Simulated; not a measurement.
# Sn4Cu4La2, PBE: a self-consistent calculation at fixed positions

Program: an electronic-structure code (development build), plane waves with its own PAW datasets. The cell is a slab in vacuum. It was generated, and needn't be a real material.

## Input

Lengths are in Å, energies in eV and positions fractional. Keys for the starting density, mixing and convergence are left out.

```yaml
crystal:
  lattice:
    - [10.706674, 0.0, 0.0]
    - [0.037345, -4.632196, 0.0]
    - [0.0, 0.0, 13.593503]
  atoms:
    - { symbol: Sn, position: [0.875218, 0.510766, 0.079453] }
    - { symbol: Sn, position: [0.103011, 0.984432, 0.259934] }
    - { symbol: Cu, position: [0.621407, 0.485828, 0.074658] }
    - { symbol: Cu, position: [0.358108, 0.976192, 0.24627] }
    - { symbol: La, position: [0.215396, 0.470187, 0.07687] }
    - { symbol: La, position: [0.74964, 0.06746, 0.251411] }
    - { symbol: Sn, position: [0.517722, 0.973056, 0.090211] }
    - { symbol: Sn, position: [0.498291, 0.525298, 0.244365] }
    - { symbol: Cu, position: [0.978878, 0.033021, 0.088143] }
    - { symbol: Cu, position: [0.987435, 0.418763, 0.25342] }
kpoints:
  mp_grid: { grid: [2, 4, 1], shift: [0.5, 0.5, 0.0] }
magnetization:
  spin_polarized: false
scf:
  occupations: { method: fermi_dirac }
  lower_state_search: "off"
hamiltonian:
  pseudopotentials: { kind: paw }
  xc: pbe
basis:
  ecutwfc: 420
```

## Result

- Free energy: -63095.5000 eV per cell, -6309.5500 eV per atom (its zero depends on the PAW datasets)
- Energy extrapolated to zero smearing: -63095.3706 eV per cell
- Valence electrons: 154
- k-points at the start of the run: 4
- Spin: not polarised

Electrons near each atom are the smooth valence density's integral over a sphere (radii in Å: Sn 1.40, Cu 1.40, La 1.40). The spheres may overlap, only waves up to 11 Å⁻¹ are summed, and the values aren't ionic charges.

| Atom | Electrons |
|---|---|
| Sn 1 | 12.32 |
| Sn 2 | 12.28 |
| Cu 3 | 18.45 |
| Cu 4 | 18.34 |
| La 5 | 8.08 |
| La 6 | 8.13 |
| Sn 7 | 12.30 |
| Sn 8 | 12.26 |
| Cu 9 | 18.46 |
| Cu 10 | 18.50 |

Long-wave Fourier components of the smooth valence density, as its integral over the cell times exp(-iG·r), in electrons:

| h k l | d, Å | Re | Im |
|---|---|---|---|
| 0 0 1 | 13.594 | 64.7 | -112 |
| 1 0 0 | 10.706 | 7.49 | 5.27 |
| 1 0 1 | 8.411 | -2.76 | 8.64 |
| 1 0 -1 | 8.411 | 4.46 | 20.9 |
| 0 0 2 | 6.797 | -33.7 | -58.7 |
| 1 0 2 | 5.738 | 10.5 | 20.5 |
| 1 0 -2 | 5.738 | -16.9 | 20.3 |
| 2 0 0 | 5.353 | 42.8 | 1.90 |
| 2 0 1 | 4.981 | 24.1 | -37.4 |
| 2 0 -1 | 4.981 | 12.0 | 26.9 |
| 0 1 0 | 4.632 | 1.20 | -9.38 |
| 0 0 3 | 4.531 | 2.04 | 0.13 |
| 0 1 1 | 4.385 | -14.4 | -9.28 |
| 0 1 -1 | 4.385 | 0.35 | 3.45 |

This state isn't known to be the ground state.
